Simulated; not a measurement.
# PbS, PBE: a self-consistent calculation at fixed positions

Program: an electronic-structure code (development build), plane waves with its own PAW datasets. The cell matches entry 1539418 of the Crystallography Open Database, at 0.981 times its volume per atom.

## Input

Lengths are in Å, energies in eV and positions fractional. Keys for the starting density, mixing and convergence are left out.

```yaml
crystal:
  lattice:
    - [0.0, 2.978974, 2.978974]
    - [2.978974, 0.0, 2.978974]
    - [2.978974, 2.978974, 0.0]
  atoms:
    - { symbol: Pb, position: [0.0, 0.0, 0.0] }
    - { symbol: S, position: [0.5, 0.5, 0.5] }
kpoints:
  mp_grid: { grid: [5, 5, 5], shift: [0.0, 0.0, 0.0] }
magnetization:
  spin_polarized: false
scf:
  occupations: { method: fermi_dirac, width: 0.0631 }
  lower_state_search: "off"
hamiltonian:
  pseudopotentials: { kind: paw }
  xc: pbe
basis:
  ecutwfc: 420
```

## Result

- Free energy: -12809.5775 eV per cell, -6404.7888 eV per atom (its zero depends on the PAW datasets)
- Energy extrapolated to zero smearing: -12809.5775 eV per cell
- Valence electrons: 20
- k-points at the start of the run: 10
- Spin: not polarised

Electrons near each atom are the smooth valence density's integral over a sphere (radii in Å: Pb 1.40, S 1.32). The spheres may overlap, only waves up to 11 Å⁻¹ are summed, and the values aren't ionic charges.

| Atom | Electrons |
|---|---|
| Pb 1 | 11.85 |
| S 2 | 5.24 |

Long-wave Fourier components of the smooth valence density, as its integral over the cell times exp(-iG·r), in electrons:

| h k l | d, Å | Re | Im |
|---|---|---|---|
| 1 1 1 | 3.440 | 5.18 | 0.00 |
| 0 0 1 | 3.440 | 5.18 | 0.00 |
| 0 1 0 | 3.440 | 5.18 | 0.00 |
| 1 0 0 | 3.440 | 5.18 | 0.00 |
| 0 1 1 | 2.979 | 10.0 | 0.00 |
| 1 0 1 | 2.979 | 10.0 | 0.00 |
| 1 1 0 | 2.979 | 10.0 | 0.00 |
| 1 2 1 | 2.107 | 5.67 | 0.00 |
| 2 1 1 | 2.107 | 5.67 | 0.00 |
| 1 1 2 | 2.107 | 5.67 | 0.00 |
| 1 -1 0 | 2.107 | 5.67 | 0.00 |
| 0 1 -1 | 2.107 | 5.67 | 0.00 |
| 1 0 -1 | 2.107 | 5.67 | 0.00 |
| 0 2 1 | 1.796 | 3.11 | 0.00 |

This state isn't known to be the ground state.
